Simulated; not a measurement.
# PbNiF6, r2SCAN: a self-consistent calculation at fixed positions

Program: an electronic-structure code (development build), plane waves with its own PAW datasets. The cell is strained, with displaced atoms. It was generated, and needn't be a real material.

## Input

Lengths are in Å, energies in eV and positions fractional. Keys for the starting density, mixing and convergence are left out.

```yaml
crystal:
  lattice:
    - [2.669823, 4.595823, 0.021525]
    - [-2.52714, 4.513445, 0.050672]
    - [-0.073668, -2.999083, 4.722997]
  atoms:
    - { symbol: Pb, position: [0.510461, 0.486553, 0.46524] }
    - { symbol: Ni, position: [0.976095, 0.007696, 0.974061] }
    - { symbol: F, position: [0.25788, 0.611911, 0.73866] }
    - { symbol: F, position: [0.917311, 0.234471, 0.753472] }
    - { symbol: F, position: [0.655079, 0.874245, 0.774575] }
    - { symbol: F, position: [0.776256, 0.376, 0.225778] }
    - { symbol: F, position: [0.074147, 0.786187, 0.209398] }
    - { symbol: F, position: [0.387958, 0.100552, 0.234545] }
kpoints:
  mp_grid: { grid: [4, 4, 4], shift: [0.0, 0.0, 0.5] }
magnetization:
  spin_polarized: false
scf:
  occupations: { method: gaussian, width: 0.0336 }
  lower_state_search: "off"
hamiltonian:
  pseudopotentials: { kind: paw }
  xc: r2scan
basis:
  ecutwfc: 500
```

## Result

- Free energy: -22622.7341 eV per cell, -2827.8418 eV per atom (its zero depends on the PAW datasets)
- Energy extrapolated to zero smearing: -22622.7338 eV per cell
- Valence electrons: 74
- k-points at the start of the run: 32
- Spin: not polarised

Electrons near each atom are the smooth valence density's integral over a sphere (radii in Å: Pb 1.40, Ni 1.38, F 0.96). The spheres may overlap, only waves up to 11 Å⁻¹ are summed, and the values aren't ionic charges.

| Atom | Electrons |
|---|---|
| Pb 1 | 11.98 |
| Ni 2 | 18.06 |
| F 3 | 6.68 |
| F 4 | 6.71 |
| F 5 | 6.73 |
| F 6 | 6.72 |
| F 7 | 6.71 |
| F 8 | 6.70 |

Long-wave Fourier components of the smooth valence density, as its integral over the cell times exp(-iG·r), in electrons:

| h k l | d, Å | Re | Im |
|---|---|---|---|
| 0 0 1 | 4.746 | 9.23 | 0.56 |
| 1 0 0 | 4.353 | 8.74 | 4.22 |
| 1 1 -1 | 4.316 | 6.84 | 0.51 |
| 0 1 0 | 4.271 | 7.72 | -1.25 |
| 1 1 0 | 3.864 | 26.6 | 1.53 |
| 1 0 -1 | 3.852 | 26.5 | -1.55 |
| 0 1 -1 | 3.745 | 28.2 | -1.72 |
| 1 0 1 | 2.807 | 17.5 | 6.02 |
| 0 1 1 | 2.804 | 16.8 | 2.68 |
| 1 1 -2 | 2.783 | 15.4 | -1.68 |
| 2 1 -1 | 2.657 | 3.15 | 2.61 |
| 1 -1 0 | 2.597 | 7.99 | 2.29 |
| 1 2 -1 | 2.585 | 2.38 | -0.40 |
| 1 1 1 | 2.432 | 4.55 | 2.29 |

This state isn't known to be the ground state.
